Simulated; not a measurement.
# Cu3AuCl4O2, a composed functional: a self-consistent calculation at fixed positions

Program: an electronic-structure code (development build), plane waves with its own PAW datasets. The cell is a crystal's, with a point defect. It was generated, and needn't be a real material.

## Input

Lengths are in Å, energies in eV and positions fractional. Keys for the starting density, mixing and convergence are left out.

```yaml
crystal:
  lattice:
    - [-3.779012, 5.031836, 0.022128]
    - [3.837945, 0.068232, 4.920623]
    - [3.967867, 5.178819, -0.032534]
  atoms:
    - { symbol: Cu, position: [0.503969, 0.015356, 0.47701] }
    - { symbol: Cu, position: [0.497519, 0.027827, 0.997062] }
    - { symbol: Cu, position: [0.003958, 0.507529, 0.494481] }
    - { symbol: Au, position: [0.484927, 0.476392, 0.51783] }
    - { symbol: Cl, position: [0.32354, 0.6371, 0.925757] }
    - { symbol: Cl, position: [0.931705, 0.849805, 0.31684] }
    - { symbol: Cl, position: [0.666212, 0.341953, 0.06381] }
    - { symbol: Cl, position: [0.063561, 0.131975, 0.708357] }
    - { symbol: O, position: [0.634597, 0.253409, 0.620893] }
    - { symbol: O, position: [0.374503, 0.728308, 0.368116] }
kpoints:
  mp_grid: { grid: [4, 4, 4], shift: [0.5, 0.0, 0.5] }
magnetization:
  spin_polarized: false
scf:
  occupations: { method: fermi_dirac }
  lower_state_search: "off"
hamiltonian:
  pseudopotentials: { kind: paw }
  xc:
    exchange: { pbe: { weight: 1.0, kappa: 1.037, mu: 0.1709 } }
    correlation: lyp
basis:
  ecutwfc: 420
```

## Result

- Free energy: -38292.6725 eV per cell, -3829.2673 eV per atom (its zero depends on the PAW datasets)
- Energy extrapolated to zero smearing: -38292.5508 eV per cell
- Valence electrons: 116
- k-points at the start of the run: 32
- Spin: not polarised

Electrons near each atom are the smooth valence density's integral over a sphere (radii in Å: Cu 1.40, Au 1.40, Cl 1.28, O 0.95). The spheres may overlap, only waves up to 11 Å⁻¹ are summed, and the values aren't ionic charges.

| Atom | Electrons |
|---|---|
| Cu 1 | 18.32 |
| Cu 2 | 18.55 |
| Cu 3 | 18.66 |
| Au 4 | 18.12 |
| Cl 5 | 6.14 |
| Cl 6 | 6.19 |
| Cl 7 | 6.27 |
| Cl 8 | 6.22 |
| O 9 | 5.67 |
| O 10 | 5.64 |

Long-wave Fourier components of the smooth valence density, as its integral over the cell times exp(-iG·r), in electrons:

| h k l | d, Å | Re | Im |
|---|---|---|---|
| 0 0 1 | 5.334 | -33.9 | -0.60 |
| 0 1 1 | 5.274 | 36.9 | -3.45 |
| 1 0 0 | 5.191 | -35.4 | -1.61 |
| 1 -1 0 | 5.145 | -37.2 | -5.24 |
| 1 0 1 | 5.103 | -1.73 | 0.88 |
| 0 1 0 | 4.948 | 0.65 | -6.11 |
| 1 -1 -1 | 3.871 | 2.91 | -4.72 |
| 1 -1 1 | 3.555 | -0.60 | 3.46 |
| 1 1 1 | 3.549 | 7.09 | 0.53 |
| 0 1 2 | 3.141 | -21.0 | -0.06 |
| 1 0 -1 | 3.070 | -5.04 | -0.17 |
| 2 -1 0 | 3.030 | 25.4 | 1.95 |
| 1 -2 -1 | 3.028 | 0.83 | -5.52 |
| 1 0 2 | 3.015 | -22.9 | -0.94 |

This state isn't known to be the ground state.
